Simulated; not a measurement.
# O4Cr2, a composed functional: a self-consistent calculation at fixed positions

Program: an electronic-structure code (development build), plane waves with its own PAW datasets. The cell is a known structure type with other elements put in, at an estimated volume. It was generated, and needn't be a real material.

## Input

Lengths are in Å, energies in eV and positions fractional. Keys for the starting density, mixing and convergence are left out.

```yaml
crystal:
  lattice:
    - [4.500364, 0.0, 0.0]
    - [0.0, 4.500364, 0.0]
    - [0.0, 0.0, 3.097822]
  atoms:
    - { symbol: O, position: [0.307, 0.307, 0.0], spin: 0.0 }
    - { symbol: O, position: [0.193, 0.807, 0.5], spin: 0.0 }
    - { symbol: O, position: [0.693, 0.693, 0.0], spin: 0.0 }
    - { symbol: O, position: [0.807, 0.193, 0.5], spin: 0.0 }
    - { symbol: Cr, position: [0.0, 0.0, 0.0], spin: 3.0 }
    - { symbol: Cr, position: [0.5, 0.5, 0.5], spin: 3.0 }
kpoints:
  mp_grid: { grid: [2, 2, 4], shift: [0, 0, 0] }
magnetization:
  spin_polarized: true
scf:
  occupations: { method: fermi_dirac, width: 0.0102 }
hamiltonian:
  pseudopotentials: { kind: paw }
  xc:
    exchange: pbe
    correlation: pbe
    exx: { coeff: 0.291, omega: 0.175 }
basis:
  ecutwfc: 420
```

## Result

The hybrid ran on the mesh above. Its free energy and density were then corrected to a 4×4×6 mesh, by adding the change that a PBE run showed between the two meshes.

- Free energy: -9022.2778 eV per cell, -1503.7130 eV per atom (its zero depends on the PAW datasets)
- Valence electrons: 52
- k-points at the start of the run: 9
- Spin: collinear
- Total spin moment of the cell: about 4.0 μB

Electrons near each atom are the smooth valence density's integral over a sphere (radii in Å: O 0.95, Cr 1.40). The spheres may overlap, only waves up to 11 Å⁻¹ are summed, and the values aren't ionic charges. The spin moments are the program's own, from other spheres that don't overlap.

| Atom | Electrons | Spin moment, μB |
|---|---|---|
| O 1 | 5.70 | -0.24 |
| O 2 | 5.70 | -0.24 |
| O 3 | 5.70 | -0.24 |
| O 4 | 5.70 | -0.24 |
| Cr 5 | 13.99 | 2.08 |
| Cr 6 | 13.99 | 2.08 |

Long-wave Fourier components of the smooth valence density, as its integral over the cell times exp(-iG·r), in electrons:

| h k l | d, Å | Re | Im |
|---|---|---|---|
| 1 1 0 | 3.182 | 21.2 | 0.00 |
| 1 -1 0 | 3.182 | 21.2 | 0.00 |
| 0 1 1 | 2.552 | 10.7 | 0.00 |
| 0 1 -1 | 2.552 | 10.7 | 0.00 |
| 1 0 1 | 2.552 | 10.7 | 0.00 |
| 1 0 -1 | 2.552 | 10.7 | 0.00 |
| 0 2 0 | 2.250 | 4.22 | 0.00 |
| 2 0 0 | 2.250 | 4.22 | 0.00 |
| 1 1 1 | 2.220 | -12.1 | 0.00 |
| 1 1 -1 | 2.220 | -12.1 | 0.00 |
| 1 -1 1 | 2.220 | 12.1 | 0.00 |
| 1 -1 -1 | 2.220 | 12.1 | 0.00 |
| 1 2 0 | 2.013 | 7.47 | 0.00 |
| 1 -2 0 | 2.013 | -7.47 | 0.00 |

This state isn't known to be the ground state.
